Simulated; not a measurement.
# DyPb3, PBE: a self-consistent calculation at fixed positions

Program: an electronic-structure code (development build), plane waves with its own PAW datasets. The cell is a known structure type with other elements put in, then strained and with its atoms displaced. It was generated, and needn't be a real material.

## Input

Lengths are in Å, energies in eV and positions fractional. Keys for the starting density, mixing and convergence are left out.

```yaml
crystal:
  lattice:
    - [4.696041, 0.10326, 0.129011]
    - [0.10326, 4.890505, 0.055861]
    - [0.129011, 0.055861, 4.446894]
  atoms:
    - { symbol: Dy, position: [0.000374, 0.975049, 0.970751] }
    - { symbol: Pb, position: [0.973196, 0.518239, 0.513893] }
    - { symbol: Pb, position: [0.506909, 0.999656, 0.469529] }
    - { symbol: Pb, position: [0.517013, 0.550665, 0.000474] }
kpoints:
  mp_grid: { grid: [4, 4, 4], shift: [0.5, 0.0, 0.0] }
magnetization:
  spin_polarized: false
scf:
  occupations: { method: fermi_dirac }
  lower_state_search: "off"
hamiltonian:
  pseudopotentials: { kind: paw }
  xc: pbe
basis:
  ecutwfc: 420
```

## Result

- Free energy: -46321.6725 eV per cell, -11580.4181 eV per atom (its zero depends on the PAW datasets)
- Energy extrapolated to zero smearing: -46321.2988 eV per cell
- Valence electrons: 62
- k-points at the start of the run: 32
- Spin: not polarised

Electrons near each atom are the smooth valence density's integral over a sphere (radii in Å: Dy 1.40, Pb 1.40). The spheres may overlap, only waves up to 11 Å⁻¹ are summed, and the values aren't ionic charges.

| Atom | Electrons |
|---|---|
| Dy 1 | 18.00 |
| Pb 2 | 12.16 |
| Pb 3 | 12.16 |
| Pb 4 | 12.18 |

Long-wave Fourier components of the smooth valence density, as its integral over the cell times exp(-iG·r), in electrons:

| h k l | d, Å | Re | Im |
|---|---|---|---|
| 0 1 0 | 4.886 | 6.02 | 7.19 |
| 1 0 0 | 4.687 | 5.49 | 3.30 |
| 0 0 1 | 4.441 | 5.48 | 1.80 |
| 1 1 0 | 3.456 | 4.41 | -1.44 |
| 0 1 1 | 3.323 | 4.86 | 3.94 |
| 1 0 1 | 3.317 | 5.02 | 3.92 |
| 1 -1 0 | 3.314 | 5.22 | -2.37 |
| 0 1 -1 | 3.251 | 5.75 | 3.49 |
| 1 0 -1 | 3.138 | 4.99 | -5.39 |
| 1 1 1 | 2.806 | 31.5 | 1.97 |
| 1 -1 1 | 2.687 | 31.1 | 3.88 |
| 1 1 -1 | 2.655 | 30.2 | -3.56 |
| 1 -1 -1 | 2.625 | 29.2 | -1.68 |
| 0 2 0 | 2.443 | 26.4 | -1.39 |

This state isn't known to be the ground state.
